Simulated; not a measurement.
# Pb6F6Cl6Cu2Zr4Sb6, PBE: a self-consistent calculation at fixed positions

Program: an electronic-structure code (development build), plane waves with its own PAW datasets. The cell is a stack of two films. It was generated, and needn't be a real material.

## Input

Lengths are in Å, energies in eV and positions fractional. Keys for the starting density, mixing and convergence are left out.

```yaml
crystal:
  lattice:
    - [3.971028, 0.041076, -0.099375]
    - [0.041076, 4.088227, -0.037037]
    - [-0.977289, -0.364239, 39.451805]
  atoms:
    - { symbol: Pb, position: [0.914029, 0.01577, 0.019559] }
    - { symbol: Pb, position: [0.900436, 0.03134, 0.209755] }
    - { symbol: Pb, position: [0.882373, 0.016479, 0.399599] }
    - { symbol: Pb, position: [0.399998, 0.522678, 0.12958] }
    - { symbol: Pb, position: [0.39034, 0.539641, 0.324149] }
    - { symbol: Pb, position: [0.396264, 0.512851, 0.51291] }
    - { symbol: F, position: [0.394761, 0.018019, 0.170084] }
    - { symbol: F, position: [0.403421, 0.017637, 0.359504] }
    - { symbol: F, position: [0.380252, 0.025316, 0.551077] }
    - { symbol: F, position: [0.868429, 0.527044, 0.170339] }
    - { symbol: F, position: [0.882487, 0.518437, 0.361415] }
    - { symbol: F, position: [0.894756, 0.51352, 0.551565] }
    - { symbol: Cl, position: [0.881037, 0.040981, 0.104443] }
    - { symbol: Cl, position: [0.884714, 0.035997, 0.294466] }
    - { symbol: Cl, position: [0.880669, 0.025465, 0.485008] }
    - { symbol: Cl, position: [0.384887, 0.556569, 0.04721] }
    - { symbol: Cl, position: [0.39582, 0.53196, 0.237246] }
    - { symbol: Cl, position: [0.392376, 0.495983, 0.428578] }
    - { symbol: Cu, position: [0.973836, 0.225044, 0.598945] }
    - { symbol: Cu, position: [0.981939, 0.201886, 0.810092] }
    - { symbol: Zr, position: [0.005036, 0.696554, 0.754458] }
    - { symbol: Zr, position: [0.988394, 0.706413, 0.96544] }
    - { symbol: Zr, position: [0.461656, 0.202421, 0.654974] }
    - { symbol: Zr, position: [0.470675, 0.206357, 0.86581] }
    - { symbol: Sb, position: [0.453716, 0.720821, 0.601913] }
    - { symbol: Sb, position: [0.471265, 0.705468, 0.809409] }
    - { symbol: Sb, position: [0.973858, 0.70167, 0.680621] }
    - { symbol: Sb, position: [0.986565, 0.73785, 0.890407] }
    - { symbol: Sb, position: [0.479699, 0.233835, 0.732259] }
    - { symbol: Sb, position: [0.465867, 0.219385, 0.941524] }
kpoints:
  mp_grid: { grid: [5, 5, 1], shift: [0.0, 0.0, 0.0] }
magnetization:
  spin_polarized: false
scf:
  occupations: { method: fermi_dirac }
  lower_state_search: "off"
hamiltonian:
  pseudopotentials: { kind: paw }
  xc: pbe
basis:
  ecutwfc: 420
```

## Result

- Free energy: -151673.3489 eV per cell, -5055.7783 eV per atom (its zero depends on the PAW datasets)
- Energy extrapolated to zero smearing: -151673.1927 eV per cell
- Valence electrons: 344
- k-points at the start of the run: 13
- Spin: not polarised

Electrons near each atom are the smooth valence density's integral over a sphere (radii in Å: Pb 1.40, F 0.96, Cl 1.28, Cu 1.40, Zr 1.40, Sb 1.40). The spheres may overlap, only waves up to 11 Å⁻¹ are summed, and the values aren't ionic charges.

| Atom | Electrons |
|---|---|
| Pb 1 | 12.04 |
| Pb 2 | 11.74 |
| Pb 3 | 11.75 |
| Pb 4 | 11.75 |
| Pb 5 | 11.77 |
| Pb 6 | 11.75 |
| F 7 | 6.67 |
| F 8 | 6.69 |
| F 9 | 6.65 |
| F 10 | 6.67 |
| F 11 | 6.69 |
| F 12 | 6.66 |
| Cl 13 | 6.21 |
| Cl 14 | 6.20 |
| Cl 15 | 6.20 |
| Cl 16 | 6.17 |
| Cl 17 | 6.20 |
| Cl 18 | 6.20 |
| Cu 19 | 18.30 |
| Cu 20 | 18.41 |
| Zr 21 | 10.09 |
| Zr 22 | 10.17 |
| Zr 23 | 10.02 |
| Zr 24 | 9.99 |
| Sb 25 | 13.01 |
| Sb 26 | 13.21 |
| Sb 27 | 13.21 |
| Sb 28 | 13.22 |
| Sb 29 | 13.24 |
| Sb 30 | 13.21 |

Long-wave Fourier components of the smooth valence density, as its integral over the cell times exp(-iG·r), in electrons:

| h k l | d, Å | Re | Im |
|---|---|---|---|
| 0 0 1 | 39.410 | -6.64 | 41.0 |
| 0 0 2 | 19.705 | -14.1 | -2.38 |
| 0 0 3 | 13.137 | -6.33 | 15.9 |
| 0 0 4 | 9.853 | -26.9 | -12.4 |
| 0 0 5 | 7.882 | 34.9 | 32.8 |
| 0 0 6 | 6.568 | 13.3 | -1.36 |
| 0 0 7 | 5.630 | -7.46 | -2.24 |
| 0 0 8 | 4.926 | -6.72 | 5.42 |
| 0 0 9 | 4.379 | -12.3 | -19.8 |
| 0 1 0 | 4.087 | 1.56 | -10.7 |
| 0 1 -1 | 4.073 | 0.29 | 6.07 |
| 0 1 1 | 4.058 | 18.5 | 5.13 |
| 0 1 -2 | 4.016 | 3.67 | -4.57 |
| 0 1 2 | 3.988 | -1.09 | 8.39 |

This state isn't known to be the ground state.
